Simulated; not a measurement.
# W2H2, PBE: a self-consistent calculation at fixed positions

Program: an electronic-structure code (development build), plane waves with its own PAW datasets. The cell is a known structure type with other elements put in, at an estimated volume. It was generated, and needn't be a real material.

## Input

Lengths are in Å, energies in eV and positions fractional. Keys for the starting density, mixing and convergence are left out.

```yaml
crystal:
  lattice:
    - [2.26408334, 2.26408334, 4.52816669]
    - [4.52816669, 2.26408334, 2.26408334]
    - [2.26408334, 4.52816669, 2.26408334]
  atoms:
    - { symbol: W, position: [0.0, 0.0, 0.0] }
    - { symbol: W, position: [0.5, 0.5, 0.5] }
    - { symbol: H, position: [0.25, 0.25, 0.25] }
    - { symbol: H, position: [0.75, 0.75, 0.75] }
kpoints:
  mp_grid: { grid: [7, 7, 7], shift: [0.5, 0.5, 0.5] }
magnetization:
  spin_polarized: false
scf:
  occupations: { method: fermi_dirac, width: 0.0179 }
hamiltonian:
  pseudopotentials: { kind: paw }
  xc: pbe
basis:
  ecutwfc: 420
```

## Result

- Free energy: -20798.6283 eV per cell, -5199.6571 eV per atom (its zero depends on the PAW datasets)
- Energy extrapolated to zero smearing: -20798.6264 eV per cell
- Valence electrons: 30
- k-points at the start of the run: 44
- Spin: not polarised

Electrons near each atom are the smooth valence density's integral over a sphere (radii in Å: W 1.40, H 0.66). The spheres may overlap, only waves up to 11 Å⁻¹ are summed, and the values aren't ionic charges.

| Atom | Electrons |
|---|---|
| W 1 | 12.05 |
| W 2 | 12.05 |
| H 3 | 0.59 |
| H 4 | 0.59 |

Long-wave Fourier components of the smooth valence density, as the integral over the cell of the density times exp(-iG·r), in electrons:

| h k l | d, Å | Re | Im |
|---|---|---|---|
| 0 1 1 | 2.614 | 11.1 | 0.00 |
| 1 0 1 | 2.614 | 11.1 | 0.00 |
| 1 1 0 | 2.614 | 11.1 | 0.00 |
| 2 2 2 | 2.614 | 11.1 | 0.00 |
| 1 1 2 | 2.264 | 10.5 | 0.00 |
| 1 2 1 | 2.264 | 10.5 | 0.00 |
| 2 1 1 | 2.264 | 10.5 | 0.00 |
| 0 1 -1 | 1.601 | 5.14 | 0.00 |
| 1 -1 0 | 1.601 | 5.14 | 0.00 |
| 1 0 -1 | 1.601 | 5.14 | 0.00 |
| 2 3 3 | 1.601 | 5.13 | 0.00 |
| 3 2 3 | 1.601 | 5.13 | 0.00 |
| 3 3 2 | 1.601 | 5.13 | 0.00 |
| 0 2 0 | 1.365 | 2.23 | 0.00 |

This state isn't known to be the ground state.
